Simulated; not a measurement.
# Ag2Cd4Ga2S8, a composed functional: a self-consistent calculation at fixed positions

Program: an electronic-structure code (development build), plane waves with its own PAW datasets. The cell is strained, with displaced atoms. It was generated, and needn't be a real material.

## Input

Lengths are in Å, energies in eV and positions fractional. Keys for the starting density, mixing and convergence are left out.

```yaml
crystal:
  lattice:
    - [8.32231, -0.102626, 0.153458]
    - [-0.087495, 6.818231, -0.021577]
    - [0.124459, -0.020526, 6.698983]
  atoms:
    - { symbol: Ag, position: [0.996688, 0.330464, 0.522636] }
    - { symbol: Ag, position: [0.502431, 0.696127, 0.012153] }
    - { symbol: Cd, position: [0.222875, 0.798782, 0.509777] }
    - { symbol: Cd, position: [0.240934, 0.200253, 0.994083] }
    - { symbol: Cd, position: [0.750537, 0.83023, 0.531008] }
    - { symbol: Cd, position: [0.766731, 0.166832, 0.01592] }
    - { symbol: Ga, position: [0.512652, 0.352625, 0.514747] }
    - { symbol: Ga, position: [0.993405, 0.672736, 0.000843] }
    - { symbol: S, position: [0.261564, 0.173292, 0.435517] }
    - { symbol: S, position: [0.205208, 0.82425, 0.904243] }
    - { symbol: S, position: [0.765582, 0.145935, 0.418947] }
    - { symbol: S, position: [0.763627, 0.824147, 0.917529] }
    - { symbol: S, position: [0.989054, 0.68469, 0.358438] }
    - { symbol: S, position: [0.503469, 0.29991, 0.870453] }
    - { symbol: S, position: [0.512335, 0.609901, 0.408727] }
    - { symbol: S, position: [0.998425, 0.386452, 0.897497] }
kpoints:
  mp_grid: { grid: [2, 3, 3], shift: [0.0, 0.5, 0.5] }
magnetization:
  spin_polarized: false
scf:
  occupations: { method: fermi_dirac }
  lower_state_search: "off"
hamiltonian:
  pseudopotentials: { kind: paw }
  xc: { exchange: r2scan, correlation: pbesol }
basis:
  ecutwfc: 500
```

## Result

- Free energy: -63201.4418 eV per cell, -3950.0901 eV per atom (its zero depends on the PAW datasets)
- Energy extrapolated to zero smearing: -63201.4418 eV per cell
- Valence electrons: 192
- k-points at the start of the run: 10
- Spin: not polarised

Electrons near each atom are the smooth valence density's integral over a sphere (radii in Å: Ag 1.40, Cd 1.40, Ga 1.40, S 1.32). The spheres may overlap, only waves up to 11 Å⁻¹ are summed, and the values aren't ionic charges.

| Atom | Electrons |
|---|---|
| Ag 1 | 18.11 |
| Ag 2 | 17.96 |
| Cd 3 | 18.68 |
| Cd 4 | 18.66 |
| Cd 5 | 18.84 |
| Cd 6 | 18.70 |
| Ga 7 | 12.43 |
| Ga 8 | 12.66 |
| S 9 | 5.32 |
| S 10 | 5.50 |
| S 11 | 5.49 |
| S 12 | 5.53 |
| S 13 | 5.50 |
| S 14 | 5.40 |
| S 15 | 5.71 |
| S 16 | 5.62 |

Long-wave Fourier components of the smooth valence density, as the integral over the cell of the density times exp(-iG·r), in electrons:

| h k l | d, Å | Re | Im |
|---|---|---|---|
| 1 0 0 | 8.316 | 8.42 | 3.44 |
| 0 1 0 | 6.817 | 0.84 | 2.59 |
| 0 0 1 | 6.696 | -0.07 | 6.57 |
| 1 -1 0 | 5.338 | 2.70 | 12.3 |
| 1 0 1 | 5.312 | -6.86 | 1.20 |
| 1 1 0 | 5.208 | 0.54 | -0.86 |
| 1 0 -1 | 5.124 | -8.72 | -2.04 |
| 0 1 -1 | 4.790 | 2.39 | -10.3 |
| 0 1 1 | 4.763 | 5.06 | -9.98 |
| 1 -1 1 | 4.232 | 3.32 | 5.39 |
| 2 0 0 | 4.158 | -10.6 | -4.58 |
| 1 1 1 | 4.149 | -5.21 | -8.16 |
| 1 -1 -1 | 4.118 | 1.54 | 2.78 |
| 1 1 -1 | 4.074 | -4.18 | 1.84 |

This state isn't known to be the ground state.
